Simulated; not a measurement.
# Sb4Te8Sn2, a composed functional: a self-consistent calculation at fixed positions

Program: an electronic-structure code (development build), plane waves with its own PAW datasets. The cell is a slab in vacuum. It was generated, and needn't be a real material.

## Input

Lengths are in Å, energies in eV and positions fractional. Keys for the starting density, mixing and convergence are left out.

```yaml
crystal:
  lattice:
    - [4.362339, 0.0, 0.0]
    - [-0.17364, 13.826612, 0.0]
    - [0.0, 0.0, 23.68146724]
  atoms:
    - { symbol: Sb, position: [0.40882, 0.706939, 0.35893046] }
    - { symbol: Sb, position: [0.949748, 0.763488, 0.51306211] }
    - { symbol: Sb, position: [0.387464, 0.326862, 0.4010092] }
    - { symbol: Sb, position: [0.999812, 0.367347, 0.55312731] }
    - { symbol: Te, position: [0.90047, 0.571222, 0.41750147] }
    - { symbol: Te, position: [0.472371, 0.644862, 0.58112265] }
    - { symbol: Te, position: [0.441754, 0.484429, 0.48221155] }
    - { symbol: Te, position: [0.014404, 0.541828, 0.64106954] }
    - { symbol: Sn, position: [0.886415, 0.999658, 0.38131951] }
    - { symbol: Sn, position: [0.48482, 0.056744, 0.52942047] }
    - { symbol: Te, position: [0.969418, 0.184798, 0.46928299] }
    - { symbol: Te, position: [0.50353, 0.236794, 0.62343164] }
    - { symbol: Te, position: [0.453311, 0.894856, 0.45184205] }
    - { symbol: Te, position: [0.989522, 0.936606, 0.59860751] }
kpoints:
  mp_grid: { grid: [4, 2, 1], shift: [0.5, 0.0, 0.0] }
magnetization:
  spin_polarized: false
scf:
  occupations: { method: cold, width: 0.0346 }
  lower_state_search: "off"
hamiltonian:
  pseudopotentials: { kind: paw }
  xc:
    exchange: { pbe: { weight: 1.0, kappa: 1.278, mu: 0.2258 } }
    correlation: { pbe: { weight: 1.0, beta: 0.0379 } }
efield:
  axis: 3
  dipole_correction: true
  amplitude: -0.209
basis:
  ecutwfc: 420
```

## Result

- Free energy: -94201.3967 eV per cell, -6728.6712 eV per atom (its zero depends on the PAW datasets)
- Energy extrapolated to zero smearing: -94201.3932 eV per cell
- Valence electrons: 216
- k-points at the start of the run: 4
- Spin: not polarised

Electrons near each atom are the smooth valence density's integral over a sphere (radii in Å: Sb 1.40, Te 1.40, Sn 1.40). The spheres may overlap, only waves up to 11 Å⁻¹ are summed, and the values aren't ionic charges.

| Atom | Electrons |
|---|---|
| Sb 1 | 12.85 |
| Sb 2 | 12.91 |
| Sb 3 | 12.88 |
| Sb 4 | 12.84 |
| Te 5 | 14.01 |
| Te 6 | 14.02 |
| Te 7 | 14.11 |
| Te 8 | 14.01 |
| Sn 9 | 12.03 |
| Sn 10 | 12.07 |
| Te 11 | 14.01 |
| Te 12 | 13.93 |
| Te 13 | 14.07 |
| Te 14 | 13.98 |

Long-wave Fourier components of the smooth valence density, as its integral over the cell times exp(-iG·r), in electrons:

| h k l | d, Å | Re | Im |
|---|---|---|---|
| 0 0 1 | 23.681 | -182 | 2.18 |
| 0 1 0 | 13.827 | -12.8 | 7.48 |
| 0 1 1 | 11.940 | 16.4 | -10.7 |
| 0 1 -1 | 11.940 | 0.35 | 1.57 |
| 0 0 2 | 11.841 | 100 | -2.06 |
| 0 1 2 | 8.994 | -6.72 | 4.46 |
| 0 1 -2 | 8.994 | 9.49 | -7.55 |
| 0 0 3 | 7.894 | -16.1 | -0.77 |
| 0 2 0 | 6.913 | 9.57 | -6.46 |
| 0 1 3 | 6.855 | -9.28 | 6.06 |
| 0 1 -3 | 6.855 | -8.33 | 4.79 |
| 0 2 1 | 6.636 | -5.75 | 6.13 |
| 0 2 -1 | 6.636 | -11.5 | -1.20 |
| 0 2 2 | 5.970 | 1.73 | 4.11 |

This state isn't known to be the ground state.
